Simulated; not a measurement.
# V2F4, PBE +U: a self-consistent calculation at fixed positions

Program: an electronic-structure code (development build), plane waves with its own PAW datasets. The cell is a known structure type with other elements put in, at an estimated volume. It was generated, and needn't be a real material.

## Input

Lengths are in Å, energies in eV and positions fractional. Keys for the starting density, mixing and convergence are left out.

```yaml
crystal:
  lattice:
    - [4.99556867, 0.0, 0.0]
    - [0.0, 4.99556867, 0.0]
    - [0.0, 0.0, 3.28384544]
  atoms:
    - { symbol: V, position: [0.0, 0.0, 0.0], spin: 3.0 }
    - { symbol: V, position: [0.5, 0.5, 0.5], spin: 3.0 }
    - { symbol: F, position: [0.304, 0.304, 0.0] }
    - { symbol: F, position: [0.696, 0.696, 0.0] }
    - { symbol: F, position: [0.804, 0.196, 0.5] }
    - { symbol: F, position: [0.196, 0.804, 0.5] }
kpoints:
  mp_grid: { grid: [4, 4, 6], shift: [0.5, 0.5, 0.0] }
magnetization:
  spin_polarized: true
scf:
  occupations: { method: fermi_dirac, width: 0.0982 }
  lower_state_search: full
hamiltonian:
  pseudopotentials: { kind: paw }
  xc: pbe
  hubbard:
    projectors: all-electron-ortho-atomic
    sites: [{ species: V, l: d, u_eff: 4.01 }]
basis:
  ecutwfc: 420
```

## Result

- Free energy: -9059.9651 eV per cell, -1509.9942 eV per atom (its zero depends on the PAW datasets)
- Energy extrapolated to zero smearing: -9059.9651 eV per cell
- Valence electrons: 54
- k-points at the start of the run: 48 (the crystal's symmetry wasn't imposed)
- Spin: collinear
- Total spin moment of the cell: about 0.0 μB

Electrons near each atom are the smooth valence density's integral over a sphere (radii in Å: V 1.40, F 0.96). The spheres may overlap, only waves up to 11 Å⁻¹ are summed, and the values aren't ionic charges. The spin moments are the program's own, from other spheres that don't overlap.

| Atom | Electrons | Spin moment, μB |
|---|---|---|
| V 1 | 11.94 | -2.33 |
| V 2 | 11.94 | 2.33 |
| F 3 | 6.74 | 0.01 |
| F 4 | 6.74 | 0.01 |
| F 5 | 6.74 | -0.01 |
| F 6 | 6.74 | -0.01 |

Long-wave Fourier components of the smooth valence density, as its integral over the cell times exp(-iG·r), in electrons:

| h k l | d, Å | Re | Im |
|---|---|---|---|
| 1 1 0 | 3.532 | 20.9 | 0.00 |
| 1 -1 0 | 3.532 | 20.9 | 0.00 |
| 0 1 1 | 2.744 | 8.74 | 0.00 |
| 0 1 -1 | 2.744 | 8.74 | 0.00 |
| 1 0 1 | 2.744 | 8.74 | 0.00 |
| 1 0 -1 | 2.744 | 8.74 | 0.00 |
| 0 2 0 | 2.498 | -0.60 | 0.00 |
| 2 0 0 | 2.498 | -0.60 | 0.00 |
| 1 1 1 | 2.405 | -16.9 | 0.00 |
| 1 1 -1 | 2.405 | -16.9 | 0.00 |
| 1 -1 1 | 2.405 | 16.9 | 0.00 |
| 1 -1 -1 | 2.405 | 16.9 | 0.00 |
| 1 2 0 | 2.234 | 10.6 | 0.00 |
| 1 -2 0 | 2.234 | -10.6 | 0.00 |

This state isn't known to be the ground state.
